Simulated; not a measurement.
# Pt3In, r2SCAN: a self-consistent calculation at fixed positions

Program: an electronic-structure code (development build), plane waves with its own PAW datasets. The cell is a known structure type with other elements put in, at an estimated volume, with no exact symmetry. It was generated, and needn't be a real material.

## Input

Lengths are in Å, energies in eV and positions fractional. Keys for the starting density, mixing and convergence are left out.

```yaml
crystal:
  lattice:
    - [4.08235759, -0.00217418, 0.01853555]
    - [-0.00217418, 4.1027603, 0.01110493]
    - [0.01853555, 0.01110493, 4.04227223]
  atoms:
    - { symbol: Pt, position: [0.52287, 0.484729, 0.0404] }
    - { symbol: Pt, position: [0.993243, 0.494076, 0.460995] }
    - { symbol: Pt, position: [0.523758, 0.00616, 0.498178] }
    - { symbol: In, position: [0.934447, 0.948533, 0.023791] }
kpoints:
  mp_grid: { grid: [5, 5, 5], shift: [0.5, 0.0, 0.5] }
magnetization:
  spin_polarized: false
scf:
  occupations: { method: fermi_dirac }
  lower_state_search: "off"
hamiltonian:
  pseudopotentials: { kind: paw }
  xc: r2scan
basis:
  ecutwfc: 500
```

## Result

- Free energy: -43222.7430 eV per cell, -10805.6858 eV per atom (its zero depends on the PAW datasets)
- Energy extrapolated to zero smearing: -43222.6918 eV per cell
- Valence electrons: 67
- k-points at the start of the run: 63
- Spin: not polarised

Electrons near each atom are the smooth valence density's integral over a sphere (radii in Å: Pt 1.40, In 1.40). The spheres may overlap, only waves up to 11 Å⁻¹ are summed, and the values aren't ionic charges.

| Atom | Electrons |
|---|---|
| Pt 1 | 17.10 |
| Pt 2 | 17.07 |
| Pt 3 | 17.05 |
| In 4 | 11.74 |

Long-wave Fourier components of the smooth valence density, as its integral over the cell times exp(-iG·r), in electrons:

| h k l | d, Å | Re | Im |
|---|---|---|---|
| 0 1 0 | 4.103 | -4.63 | 0.68 |
| 1 0 0 | 4.082 | -4.70 | 8.34 |
| 0 0 1 | 4.042 | -4.31 | -8.23 |
| 1 -1 0 | 2.895 | -3.49 | -0.73 |
| 1 1 0 | 2.892 | -4.91 | 5.55 |
| 0 1 1 | 2.887 | -3.61 | 6.12 |
| 1 0 1 | 2.885 | -2.30 | 1.53 |
| 0 1 -1 | 2.872 | -3.59 | -1.90 |
| 1 0 -1 | 2.859 | -4.15 | 3.17 |
| 1 1 1 | 2.364 | 28.8 | 1.98 |
| 1 -1 1 | 2.357 | 29.3 | -3.03 |
| 1 -1 -1 | 2.351 | 30.0 | -1.47 |
| 1 1 -1 | 2.341 | 27.7 | 3.18 |
| 0 2 0 | 2.051 | 23.8 | 4.20 |

This state isn't known to be the ground state.
